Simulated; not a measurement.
# Eu2, PBE +U: a self-consistent calculation at fixed positions

Program: an electronic-structure code (development build), plane waves with its own PAW datasets. The cell is a known structure type with other elements put in, at an estimated volume. It was generated, and needn't be a real material.

## Input

Lengths are in Å, energies in eV and positions fractional. Keys for the starting density, mixing and convergence are left out.

```yaml
crystal:
  lattice:
    - [1.8507787, 3.20564118, 0.0]
    - [-1.8507787, 3.20564118, 0.0]
    - [0.0, 0.0, 5.80430992]
  atoms:
    - { symbol: Eu, position: [0.33333, 0.33334, 0.75] }
    - { symbol: Eu, position: [0.66666, 0.66667, 0.25] }
kpoints:
  mp_grid: { grid: [6, 6, 3], shift: [0.0, 0.0, 0.0] }
magnetization:
  spin_polarized: true
scf:
  occupations: { method: cold, width: 0.1391 }
hamiltonian:
  pseudopotentials: { kind: paw }
  xc: pbe
  hubbard:
    projectors: all-electron-ortho-atomic
    sites: [{ species: Eu, l: f, u_eff: 2.07 }]
basis:
  ecutwfc: 420
```

## Result

- Free energy: -17532.3976 eV per cell, -8766.1988 eV per atom (its zero depends on the PAW datasets)
- Energy extrapolated to zero smearing: -17532.3934 eV per cell
- Valence electrons: 34
- k-points at the start of the run: 14
- Spin: collinear
- Total spin moment of the cell: about 15.1 μB

Electrons near each atom are the smooth valence density's integral over a sphere (radii in Å: Eu 1.40). The spheres may overlap, only waves up to 11 Å⁻¹ are summed, and the values aren't ionic charges. The spin moments are the program's own, from other spheres that don't overlap.

| Atom | Electrons | Spin moment, μB |
|---|---|---|
| Eu 1 | 14.89 | 7.17 |
| Eu 2 | 14.89 | 7.17 |

Long-wave Fourier components of the smooth valence density, as its integral over the cell times exp(-iG·r), in electrons:

| h k l | d, Å | Re | Im |
|---|---|---|---|
| 1 1 0 | 3.206 | -10.2 | 0.00 |
| 0 1 0 | 3.206 | -10.2 | 0.00 |
| 1 0 0 | 3.206 | -10.2 | 0.00 |
| 0 0 2 | 2.902 | -18.9 | 0.00 |
| 1 1 1 | 2.806 | -15.9 | 0.00 |
| 1 1 -1 | 2.806 | 15.9 | 0.00 |
| 0 1 1 | 2.806 | 15.9 | 0.00 |
| 0 1 -1 | 2.806 | -15.9 | 0.00 |
| 1 0 1 | 2.806 | 15.9 | 0.00 |
| 1 0 -1 | 2.806 | -15.9 | 0.00 |
| 0 1 2 | 2.151 | 6.79 | 0.00 |
| 0 1 -2 | 2.151 | 6.79 | 0.00 |
| 1 0 2 | 2.151 | 6.79 | 0.00 |
| 1 0 -2 | 2.151 | 6.79 | 0.00 |

This state isn't known to be the ground state.
